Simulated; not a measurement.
# Ca2Mg4Bi4, a composed functional: a self-consistent calculation at fixed positions

Program: an electronic-structure code (development build), plane waves with its own PAW datasets. The cell is a known structure type with other elements put in, at an estimated volume, with no exact symmetry. It was generated, and needn't be a real material.

## Input

Lengths are in Å, energies in eV and positions fractional. Keys for the starting density, mixing and convergence are left out.

```yaml
crystal:
  lattice:
    - [7.39397477, 4.19035884, 0.03998101]
    - [-2.47467742, 4.20771143, -0.01149793]
    - [4.97601791, -0.00611035, 7.93513228]
  atoms:
    - { symbol: Ca, position: [0.992766, 0.994412, 0.003155] }
    - { symbol: Ca, position: [0.493664, 0.498888, 0.008071] }
    - { symbol: Mg, position: [0.349357, 0.323028, 0.637313] }
    - { symbol: Mg, position: [0.849037, 0.809077, 0.638574] }
    - { symbol: Mg, position: [0.159269, 0.177225, 0.36493] }
    - { symbol: Mg, position: [0.639253, 0.693678, 0.383669] }
    - { symbol: Bi, position: [0.041635, 0.605833, 0.247491] }
    - { symbol: Bi, position: [0.54705, 0.116917, 0.243549] }
    - { symbol: Bi, position: [0.4469, 0.833819, 0.763682] }
    - { symbol: Bi, position: [0.949711, 0.368413, 0.76325] }
kpoints:
  mp_grid: { grid: [3, 4, 3], shift: [0.0, 0.0, 0.0] }
magnetization:
  spin_polarized: false
scf:
  occupations: { method: gaussian, width: 0.1423 }
  lower_state_search: "off"
hamiltonian:
  pseudopotentials: { kind: paw }
  xc:
    exchange: { pbe: { weight: 1.0, kappa: 0.556, mu: 0.1175 } }
    correlation: pbesol
basis:
  ecutwfc: 420
```

## Result

- Free energy: -60135.6075 eV per cell, -6013.5607 eV per atom (its zero depends on the PAW datasets)
- Energy extrapolated to zero smearing: -60135.6050 eV per cell
- Valence electrons: 120
- k-points at the start of the run: 19
- Spin: not polarised

Electrons near each atom are the smooth valence density's integral over a sphere (radii in Å: Ca 1.40, Mg 1.40, Bi 1.40). The spheres may overlap, only waves up to 11 Å⁻¹ are summed, and the values aren't ionic charges.

| Atom | Electrons |
|---|---|
| Ca 1 | 8.31 |
| Ca 2 | 8.31 |
| Mg 3 | 8.81 |
| Mg 4 | 8.78 |
| Mg 5 | 8.78 |
| Mg 6 | 8.78 |
| Bi 7 | 12.98 |
| Bi 8 | 12.99 |
| Bi 9 | 13.01 |
| Bi 10 | 12.98 |

Long-wave Fourier components of the smooth valence density, as its integral over the cell times exp(-iG·r), in electrons:

| h k l | d, Å | Re | Im |
|---|---|---|---|
| 0 0 1 | 7.909 | -4.29 | 0.28 |
| 1 0 1 | 7.515 | 0.32 | 0.46 |
| 1 0 0 | 7.457 | -0.73 | -0.41 |
| 0 1 -1 | 4.670 | 2.94 | 1.70 |
| 0 1 0 | 4.658 | -2.39 | 1.70 |
| 1 0 2 | 4.499 | -0.58 | 1.45 |
| 1 0 -1 | 4.462 | 1.25 | -0.36 |
| 1 -1 1 | 4.262 | -25.1 | 3.23 |
| 2 0 1 | 4.249 | -24.1 | 0.73 |
| 1 1 0 | 4.203 | -20.6 | -1.65 |
| 0 0 2 | 3.954 | -29.7 | 1.43 |
| 1 -1 2 | 3.766 | 35.2 | -4.73 |
| 2 0 2 | 3.758 | 8.36 | -1.46 |
| 1 -1 0 | 3.738 | 9.15 | 3.73 |

This state isn't known to be the ground state.
